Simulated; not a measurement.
# Hf2Cr4, r2SCAN: a self-consistent calculation at fixed positions

Program: an electronic-structure code (development build), plane waves with its own PAW datasets. The cell is a known structure type with other elements put in, at an estimated volume. It was generated, and needn't be a real material.

## Input

Lengths are in Å, energies in eV and positions fractional. Keys for the starting density, mixing and convergence are left out.

```yaml
crystal:
  lattice:
    - [0.0, 3.678752, 3.678752]
    - [3.678752, 0.0, 3.678752]
    - [3.678752, 3.678752, 0.0]
  atoms:
    - { symbol: Hf, position: [0.0, 0.0, 0.0] }
    - { symbol: Hf, position: [0.25, 0.25, 0.25] }
    - { symbol: Cr, position: [0.625, 0.625, 0.625] }
    - { symbol: Cr, position: [0.125, 0.625, 0.625] }
    - { symbol: Cr, position: [0.625, 0.625, 0.125] }
    - { symbol: Cr, position: [0.625, 0.125, 0.625] }
kpoints:
  mp_grid: { grid: [4, 4, 4], shift: [0.0, 0.0, 0.0] }
magnetization:
  spin_polarized: false
scf:
  occupations: { method: tetrahedron }
  lower_state_search: "off"
hamiltonian:
  pseudopotentials: { kind: paw }
  xc: r2scan
basis:
  ecutwfc: 500
```

## Result

- Free energy: -44995.5900 eV per cell, -7499.2650 eV per atom (its zero depends on the PAW datasets)
- Valence electrons: 108
- k-points at the start of the run: 8
- Spin: not polarised

Electrons near each atom are the smooth valence density's integral over a sphere (radii in Å: Hf 1.40, Cr 1.40). The spheres may overlap, only waves up to 11 Å⁻¹ are summed, and the values aren't ionic charges.

| Atom | Electrons |
|---|---|
| Hf 1 | 23.88 |
| Hf 2 | 23.88 |
| Cr 3 | 13.48 |
| Cr 4 | 13.48 |
| Cr 5 | 13.48 |
| Cr 6 | 13.48 |

Long-wave Fourier components of the smooth valence density, as its integral over the cell times exp(-iG·r), in electrons:

| h k l | d, Å | Re | Im |
|---|---|---|---|
| 0 0 1 | 4.248 | 4.87 | -4.87 |
| 0 1 0 | 4.248 | 4.87 | -4.87 |
| 1 0 0 | 4.248 | 4.87 | -4.87 |
| 1 1 1 | 4.248 | 4.87 | 4.87 |
| 0 1 -1 | 2.601 | 31.3 | 0.00 |
| 1 0 -1 | 2.601 | 31.3 | 0.00 |
| 1 1 2 | 2.601 | 31.3 | 0.00 |
| 1 2 1 | 2.601 | 31.3 | 0.00 |
| 1 -1 0 | 2.601 | 31.3 | 0.00 |
| 2 1 1 | 2.601 | 31.3 | 0.00 |
| 0 1 2 | 2.218 | 23.8 | 23.8 |
| 0 2 1 | 2.218 | 23.8 | 23.8 |
| 1 0 2 | 2.218 | 23.8 | 23.8 |
| 1 1 -1 | 2.218 | 23.8 | -23.8 |

This state isn't known to be the ground state.
